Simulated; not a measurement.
# Cr2Sb2, PBE +U: a self-consistent calculation at fixed positions

Program: an electronic-structure code (development build), plane waves with its own PAW datasets. The cell is a known structure type with other elements put in, at an estimated volume. It was generated, and needn't be a real material.

## Input

Lengths are in Å, energies in eV and positions fractional. Keys for the starting density, mixing and convergence are left out.

```yaml
crystal:
  lattice:
    - [2.73517643, 2.73517643, 0.0]
    - [-2.73517643, 2.73517643, 0.0]
    - [0.0, 0.0, 5.47035286]
  atoms:
    - { symbol: Cr, position: [0.0, 0.0, 0.0], spin: 3.0 }
    - { symbol: Cr, position: [0.5, 0.5, 0.5], spin: 3.0 }
    - { symbol: Sb, position: [0.0, 0.0, 0.5] }
    - { symbol: Sb, position: [0.5, 0.5, 0.0] }
kpoints:
  mp_grid: { grid: [5, 5, 4], shift: [0.0, 0.0, 0.0] }
magnetization:
  spin_polarized: true
scf:
  occupations: { method: fermi_dirac }
hamiltonian:
  pseudopotentials: { kind: paw }
  xc: pbe
  hubbard:
    projectors: all-electron-ortho-atomic
    sites: [{ species: Cr, l: d, u_eff: 6.28 }]
basis:
  ecutwfc: 420
```

## Result

- Free energy: -19717.6177 eV per cell, -4929.4044 eV per atom (its zero depends on the PAW datasets)
- Energy extrapolated to zero smearing: -19717.5830 eV per cell
- Valence electrons: 58
- k-points at the start of the run: 18
- Spin: collinear
- Total spin moment of the cell: about 7.5 μB

Electrons near each atom are the smooth valence density's integral over a sphere (radii in Å: Cr 1.40, Sb 1.40). The spheres may overlap, only waves up to 11 Å⁻¹ are summed, and the values aren't ionic charges. The spin moments are the program's own, from other spheres that don't overlap.

| Atom | Electrons | Spin moment, μB |
|---|---|---|
| Cr 1 | 13.26 | 3.90 |
| Cr 2 | 13.26 | 3.90 |
| Sb 3 | 13.30 | -0.29 |
| Sb 4 | 13.30 | -0.29 |

Long-wave Fourier components of the smooth valence density, as the integral over the cell of the density times exp(-iG·r), in electrons:

| h k l | d, Å | Re | Im |
|---|---|---|---|
| 0 1 1 | 3.158 | 0.95 | 0.00 |
| 0 1 -1 | 3.158 | 0.95 | 0.00 |
| 1 0 1 | 3.158 | 0.95 | 0.00 |
| 1 0 -1 | 3.158 | 0.95 | 0.00 |
| 0 0 2 | 2.735 | 34.0 | 0.00 |
| 1 1 0 | 2.735 | 34.0 | 0.00 |
| 1 -1 0 | 2.735 | 34.0 | 0.00 |
| 0 2 0 | 1.934 | 24.2 | 0.00 |
| 2 0 0 | 1.934 | 24.2 | 0.00 |
| 1 1 2 | 1.934 | 24.2 | 0.00 |
| 1 1 -2 | 1.934 | 24.2 | 0.00 |
| 1 -1 2 | 1.934 | 24.2 | 0.00 |
| 1 -1 -2 | 1.934 | 24.2 | 0.00 |
| 1 2 1 | 1.649 | 1.57 | 0.00 |

This state isn't known to be the ground state.
